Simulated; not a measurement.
# H8Co2Mg4, r2SCAN: a self-consistent calculation at fixed positions

Program: an electronic-structure code (development build), plane waves with its own PAW datasets. The cell is a known structure type with other elements put in, then strained and with its atoms displaced. It was generated, and needn't be a real material.

## Input

Lengths are in Å, energies in eV and positions fractional. Keys for the starting density, mixing and convergence are left out.

```yaml
crystal:
  lattice:
    - [3.503414, 4.203519, 0.017875]
    - [3.500738, -4.20129, 0.003605]
    - [-0.01479, -0.008183, -4.747664]
  atoms:
    - { symbol: H, position: [0.282707, 0.713235, 0.515571] }
    - { symbol: H, position: [0.722531, 0.276195, 0.026177] }
    - { symbol: H, position: [0.718735, 0.276467, 0.487217] }
    - { symbol: H, position: [0.283752, 0.7278, 0.981234] }
    - { symbol: Co, position: [0.145934, 0.866077, 0.744971] }
    - { symbol: Co, position: [0.871269, 0.124963, 0.246622] }
    - { symbol: H, position: [0.872463, 0.651806, 0.749487] }
    - { symbol: H, position: [0.127702, 0.343756, 0.25412] }
    - { symbol: H, position: [0.649694, 0.884983, 0.245963] }
    - { symbol: H, position: [0.344676, 0.116448, 0.764361] }
    - { symbol: Mg, position: [0.651721, 0.923582, 0.741373] }
    - { symbol: Mg, position: [0.339745, 0.058883, 0.251781] }
    - { symbol: Mg, position: [0.927465, 0.644552, 0.254507] }
    - { symbol: Mg, position: [0.071711, 0.344298, 0.744097] }
kpoints:
  mp_grid: { grid: [4, 4, 4], shift: [0.5, 0.0, 0.0] }
magnetization:
  spin_polarized: false
scf:
  occupations: { method: fermi_dirac, width: 0.0362 }
  lower_state_search: "off"
hamiltonian:
  pseudopotentials: { kind: paw }
  xc: r2scan
basis:
  ecutwfc: 500
```

## Result

- Free energy: -18098.4890 eV per cell, -1292.7492 eV per atom (its zero depends on the PAW datasets)
- Energy extrapolated to zero smearing: -18098.4794 eV per cell
- Valence electrons: 82
- k-points at the start of the run: 32
- Spin: not polarised

Electrons near each atom are the smooth valence density's integral over a sphere (radii in Å: H 0.66, Co 1.39, Mg 1.40). The spheres may overlap, only waves up to 11 Å⁻¹ are summed, and the values aren't ionic charges.

| Atom | Electrons |
|---|---|
| H 1 | 0.67 |
| H 2 | 0.66 |
| H 3 | 0.65 |
| H 4 | 0.67 |
| Co 5 | 17.20 |
| Co 6 | 17.14 |
| H 7 | 0.67 |
| H 8 | 0.68 |
| H 9 | 0.69 |
| H 10 | 0.70 |
| Mg 11 | 8.94 |
| Mg 12 | 8.99 |
| Mg 13 | 8.92 |
| Mg 14 | 8.92 |

Long-wave Fourier components of the smooth valence density, as its integral over the cell times exp(-iG·r), in electrons:

| h k l | d, Å | Re | Im |
|---|---|---|---|
| 1 0 0 | 5.382 | 25.6 | -1.32 |
| 0 1 0 | 5.379 | 26.6 | 1.08 |
| 0 0 1 | 4.748 | -1.19 | -0.03 |
| 1 -1 0 | 4.202 | -11.1 | 0.48 |
| 1 0 -1 | 3.573 | -15.6 | 1.73 |
| 0 1 -1 | 3.564 | 14.3 | -0.11 |
| 0 1 1 | 3.555 | -14.5 | -1.14 |
| 1 0 1 | 3.548 | 15.0 | -1.15 |
| 1 1 0 | 3.502 | 1.40 | -2.33 |
| 1 -1 -1 | 3.152 | 0.19 | 1.45 |
| 1 -1 1 | 3.141 | 0.22 | -1.02 |
| 1 1 -1 | 2.827 | 0.04 | 0.26 |
| 1 1 1 | 2.810 | 1.18 | -0.53 |
| 2 0 0 | 2.691 | -3.33 | 0.22 |

This state isn't known to be the ground state.
